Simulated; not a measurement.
# N5Nb4, LDA: a self-consistent calculation at fixed positions

Program: an electronic-structure code (development build), plane waves with its own PAW datasets. The cell matches entry 1539323 of the Crystallography Open Database, at 1.014 times its volume per atom.

## Input

Lengths are in Å, energies in eV and positions fractional. Keys for the starting density, mixing and convergence are left out.

```yaml
crystal:
  lattice:
    - [0.0, 0.0, 4.317563]
    - [3.452141, -3.452141, 2.158781]
    - [3.452141, 3.452141, -2.158781]
  atoms:
    - { symbol: "N", position: [0.5, 0.0, 0.0] }
    - { symbol: "N", position: [0.3, 0.8, 0.4] }
    - { symbol: "N", position: [0.1, 0.6, 0.8] }
    - { symbol: "N", position: [0.7, 0.2, 0.6] }
    - { symbol: "N", position: [0.9, 0.4, 0.2] }
    - { symbol: Nb, position: [0.2, 0.2, 0.6] }
    - { symbol: Nb, position: [0.4, 0.4, 0.2] }
    - { symbol: Nb, position: [0.8, 0.8, 0.4] }
    - { symbol: Nb, position: [0.6, 0.6, 0.8] }
kpoints:
  mp_grid: { grid: [5, 4, 4], shift: [0.0, 0.0, 0.0] }
magnetization:
  spin_polarized: false
scf:
  occupations: { method: gaussian, width: 0.157 }
  lower_state_search: "off"
hamiltonian:
  pseudopotentials: { kind: paw }
  xc: lda
basis:
  ecutwfc: 420
```

## Result

- Free energy: -19650.3701 eV per cell, -2183.3745 eV per atom (its zero depends on the PAW datasets)
- Energy extrapolated to zero smearing: -19650.3460 eV per cell
- Valence electrons: 77
- k-points at the start of the run: 42
- Spin: not polarised

Electrons near each atom are the smooth valence density's integral over a sphere (radii in Å: N 1.02, Nb 1.40). The spheres may overlap, only waves up to 11 Å⁻¹ are summed, and the values aren't ionic charges.

| Atom | Electrons |
|---|---|
| N 1 | 4.85 |
| N 2 | 5.00 |
| N 3 | 5.00 |
| N 4 | 5.00 |
| N 5 | 5.00 |
| Nb 6 | 11.73 |
| Nb 7 | 11.73 |
| Nb 8 | 11.73 |
| Nb 9 | 11.73 |

Long-wave Fourier components of the smooth valence density, as its integral over the cell times exp(-iG·r), in electrons:

| h k l | d, Å | Re | Im |
|---|---|---|---|
| 0 0 1 | 4.882 | -9.70 | 0.00 |
| 0 1 0 | 4.882 | -9.70 | 0.00 |
| 1 1 0 | 3.661 | -8.06 | 0.00 |
| 1 0 0 | 3.661 | -8.06 | 0.00 |
| 1 0 -1 | 3.661 | -8.06 | 0.00 |
| 1 1 -1 | 3.661 | -8.06 | 0.00 |
| 0 1 1 | 3.452 | -7.63 | 0.00 |
| 0 1 -1 | 3.452 | -7.63 | 0.00 |
| 1 0 1 | 2.511 | -5.33 | 0.00 |
| 1 0 -2 | 2.511 | 7.30 | 0.00 |
| 1 1 1 | 2.511 | 7.30 | 0.00 |
| 1 2 0 | 2.511 | -5.33 | 0.00 |
| 1 2 -1 | 2.511 | 7.30 | 0.00 |
| 1 -1 0 | 2.511 | 7.30 | 0.00 |

This state isn't known to be the ground state.
